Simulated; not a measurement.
# AgSbCd3, a composed functional: a self-consistent calculation at fixed positions

Program: an electronic-structure code (development build), plane waves with its own PAW datasets. The system is an isolated atom, molecule or cluster in a periodic box.

## Input

Lengths are in Å, energies in eV and positions fractional. Keys for the starting density, mixing and convergence are left out.

```yaml
crystal:
  lattice:
    - [11.700253, 0.0, 0.0]
    - [0.0, 11.700253, 0.0]
    - [0.0, 0.0, 11.700253]
  atoms:
    - { symbol: Ag, position: [0.5, 0.5, 0.5] }
    - { symbol: Sb, position: [0.636069448, 0.636069448, 0.363930552] }
    - { symbol: Cd, position: [0.636069448, 0.363930552, 0.363930552] }
    - { symbol: Cd, position: [0.363930552, 0.636069448, 0.363930552] }
    - { symbol: Cd, position: [0.636069448, 0.636069448, 0.636069448] }
kpoints:
  mp_grid: { grid: [1, 1, 1], shift: [0.0, 0.0, 0.0] }
magnetization:
  spin_polarized: false
scf:
  occupations: { method: fermi_dirac }
  lower_state_search: "off"
hamiltonian:
  pseudopotentials: { kind: paw }
  xc: { exchange: { pbe: 0.88, rpbe: 0.12 }, correlation: lyp }
basis:
  ecutwfc: 420
```

## Result

- Free energy: -38823.4684 eV per cell, -7764.6937 eV per atom (its zero depends on the PAW datasets)
- Energy extrapolated to zero smearing: -38823.2994 eV per cell
- Valence electrons: 94
- k-points at the start of the run: 1
- Spin: not polarised

Electrons near each atom are the smooth valence density's integral over a sphere (radii in Å: Ag 1.40, Sb 1.40, Cd 1.40). The spheres may overlap, only waves up to 11 Å⁻¹ are summed, and the values aren't ionic charges.

| Atom | Electrons |
|---|---|
| Ag 1 | 18.01 |
| Sb 2 | 12.95 |
| Cd 3 | 18.61 |
| Cd 4 | 18.61 |
| Cd 5 | 18.61 |

Long-wave Fourier components of the smooth valence density, as its integral over the cell times exp(-iG·r), in electrons:

| h k l | d, Å | Re | Im |
|---|---|---|---|
| 0 0 1 | 11.700 | -65.9 | -25.5 |
| 0 1 0 | 11.700 | -65.9 | 25.5 |
| 1 0 0 | 11.700 | -65.9 | 25.5 |
| 0 1 1 | 8.273 | 45.1 | 0.00 |
| 0 1 -1 | 8.273 | 50.8 | -32.3 |
| 1 0 1 | 8.273 | 45.1 | 0.00 |
| 1 0 -1 | 8.273 | 50.8 | -32.3 |
| 1 1 0 | 8.273 | 50.8 | -32.3 |
| 1 -1 0 | 8.273 | 45.1 | 0.00 |
| 1 1 1 | 6.755 | -34.6 | -7.60 |
| 1 1 -1 | 6.755 | -42.2 | 48.5 |
| 1 -1 1 | 6.755 | -34.6 | 7.60 |
| 1 -1 -1 | 6.755 | -34.6 | -7.60 |
| 0 0 2 | 5.850 | 7.70 | 30.3 |

This state isn't known to be the ground state.
